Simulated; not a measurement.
# Sr2Ni2O3, r2SCAN +U: a self-consistent calculation at fixed positions

Program: an electronic-structure code (development build), plane waves with its own PAW datasets. The cell is a crystal's, with a point defect. It was generated, and needn't be a real material.

## Input

Lengths are in Å, energies in eV and positions fractional. Keys for the starting density, mixing and convergence are left out.

```yaml
crystal:
  lattice:
    - [3.566831, 0.008296, 0.007723]
    - [1.764462, -8.187924, -0.018267]
    - [-0.008443, -0.010589, -3.92877]
  atoms:
    - { symbol: Sr, position: [0.317674, 0.344168, 0.749637] }
    - { symbol: Sr, position: [0.644698, 0.65788, 0.26418] }
    - { symbol: Ni, position: [0.091441, 0.877817, 0.732944] }
    - { symbol: Ni, position: [0.899098, 0.097434, 0.203257] }
    - { symbol: O, position: [0.963855, 0.10212, 0.752044] }
    - { symbol: O, position: [0.091748, 0.894599, 0.212702] }
    - { symbol: O, position: [0.797831, 0.343533, 0.276617] }
kpoints:
  mp_grid: { grid: [5, 3, 5], shift: [0.0, 0.0, 0.0] }
magnetization:
  spin_polarized: true
scf:
  occupations: { method: cold, width: 0.0327 }
hamiltonian:
  pseudopotentials: { kind: paw }
  xc: r2scan
  hubbard: { projectors: atomic, sites: [{ species: Ni, l: d, u_eff: 1.37 }] }
total_charge: -1
basis:
  ecutwfc: 500
```

## Result

- Free energy: -20497.4547 eV per cell, -2928.2078 eV per atom (its zero depends on the PAW datasets)
- Energy extrapolated to zero smearing: -20497.4548 eV per cell
- Valence electrons: 75
- k-points at the start of the run: 38
- Spin: collinear
- Total spin moment of the cell: about 0.1 μB

Electrons near each atom are the smooth valence density's integral over a sphere (radii in Å: Sr 1.40, Ni 1.38, O 0.95). The spheres may overlap, only waves up to 11 Å⁻¹ are summed, and the values aren't ionic charges. The spin moments are the program's own, from other spheres that don't overlap.

| Atom | Electrons | Spin moment, μB |
|---|---|---|
| Sr 1 | 8.13 | 0.01 |
| Sr 2 | 8.18 | 0.04 |
| Ni 3 | 18.13 | -0.68 |
| Ni 4 | 18.76 | 0.51 |
| O 5 | 5.80 | -0.04 |
| O 6 | 5.84 | 0.02 |
| O 7 | 5.67 | 0.00 |

Long-wave Fourier components of the smooth valence density, as its integral over the cell times exp(-iG·r), in electrons:

| h k l | d, Å | Re | Im |
|---|---|---|---|
| 0 1 0 | 8.192 | 22.9 | -2.60 |
| 0 2 0 | 4.096 | 1.38 | 5.78 |
| 0 0 1 | 3.929 | 2.58 | -4.17 |
| 0 1 1 | 3.550 | -3.21 | -0.77 |
| 0 1 -1 | 3.535 | 11.3 | -4.34 |
| 1 0 0 | 3.489 | 28.4 | 3.17 |
| 1 1 0 | 3.482 | 36.4 | -2.82 |
| 1 -1 0 | 2.993 | 16.4 | -1.33 |
| 1 2 0 | 2.980 | 28.8 | 3.28 |
| 0 2 1 | 2.843 | -18.7 | -6.49 |
| 0 2 -1 | 2.828 | 22.5 | -2.44 |
| 0 3 0 | 2.731 | -2.99 | -4.13 |
| 1 0 -1 | 2.615 | -18.9 | 0.40 |
| 1 1 -1 | 2.610 | 13.3 | 4.01 |

This state isn't known to be the ground state.
